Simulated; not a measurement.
# Th2Mg4, a composed functional: a self-consistent calculation at fixed positions

Program: an electronic-structure code (development build), plane waves with its own PAW datasets. The cell is strained, with displaced atoms. It was generated, and needn't be a real material.

## Input

Lengths are in Å, energies in eV and positions fractional. Keys for the starting density, mixing and convergence are left out.

```yaml
crystal:
  lattice:
    - [-0.009834, 4.392117, 4.33032]
    - [4.42305, -0.006704, 4.327191]
    - [4.520272, 4.486209, -0.103926]
  atoms:
    - { symbol: Th, position: [0.998034, 0.993991, 0.001947] }
    - { symbol: Th, position: [0.236567, 0.253831, 0.248884] }
    - { symbol: Mg, position: [0.627125, 0.624477, 0.626817] }
    - { symbol: Mg, position: [0.12629, 0.634367, 0.63014] }
    - { symbol: Mg, position: [0.620724, 0.638855, 0.113366] }
    - { symbol: Mg, position: [0.618364, 0.120942, 0.638314] }
kpoints:
  mp_grid: { grid: [4, 4, 4], shift: [0.0, 0.5, 0.5] }
magnetization:
  spin_polarized: false
scf:
  occupations: { method: fermi_dirac, width: 0.0123 }
  lower_state_search: "off"
hamiltonian:
  pseudopotentials: { kind: paw }
  xc:
    exchange: { pbe: { weight: 1.0, kappa: 0.533, mu: 0.2608 } }
    correlation: pbesol
basis:
  ecutwfc: 420
```

## Result

- Free energy: -34328.4941 eV per cell, -5721.4157 eV per atom (its zero depends on the PAW datasets)
- Energy extrapolated to zero smearing: -34328.4914 eV per cell
- Valence electrons: 64
- k-points at the start of the run: 32
- Spin: not polarised

Electrons near each atom are the smooth valence density's integral over a sphere (radii in Å: Th 1.40, Mg 1.40). The spheres may overlap, only waves up to 11 Å⁻¹ are summed, and the values aren't ionic charges.

| Atom | Electrons |
|---|---|
| Th 1 | 8.44 |
| Th 2 | 8.44 |
| Mg 3 | 8.92 |
| Mg 4 | 8.92 |
| Mg 5 | 8.92 |
| Mg 6 | 8.92 |

Long-wave Fourier components of the smooth valence density, as its integral over the cell times exp(-iG·r), in electrons:

| h k l | d, Å | Re | Im |
|---|---|---|---|
| 0 0 1 | 5.232 | -3.02 | 5.46 |
| 1 0 0 | 5.087 | -4.14 | 4.15 |
| 0 1 0 | 5.083 | -3.56 | 5.74 |
| 1 1 1 | 5.070 | -5.44 | -3.63 |
| 0 1 1 | 4.475 | -0.22 | 0.33 |
| 1 0 1 | 4.441 | -1.02 | -0.67 |
| 1 1 0 | 4.379 | -0.58 | -0.09 |
| 1 1 2 | 3.183 | 8.21 | -1.66 |
| 1 0 -1 | 3.168 | 8.14 | 1.47 |
| 0 1 -1 | 3.154 | 8.23 | 0.35 |
| 1 -1 0 | 3.122 | 7.91 | 0.54 |
| 1 2 1 | 3.093 | 7.70 | -1.13 |
| 2 1 1 | 3.084 | 7.73 | 2.28 |
| 0 1 2 | 2.730 | 12.4 | 12.9 |

This state isn't known to be the ground state.
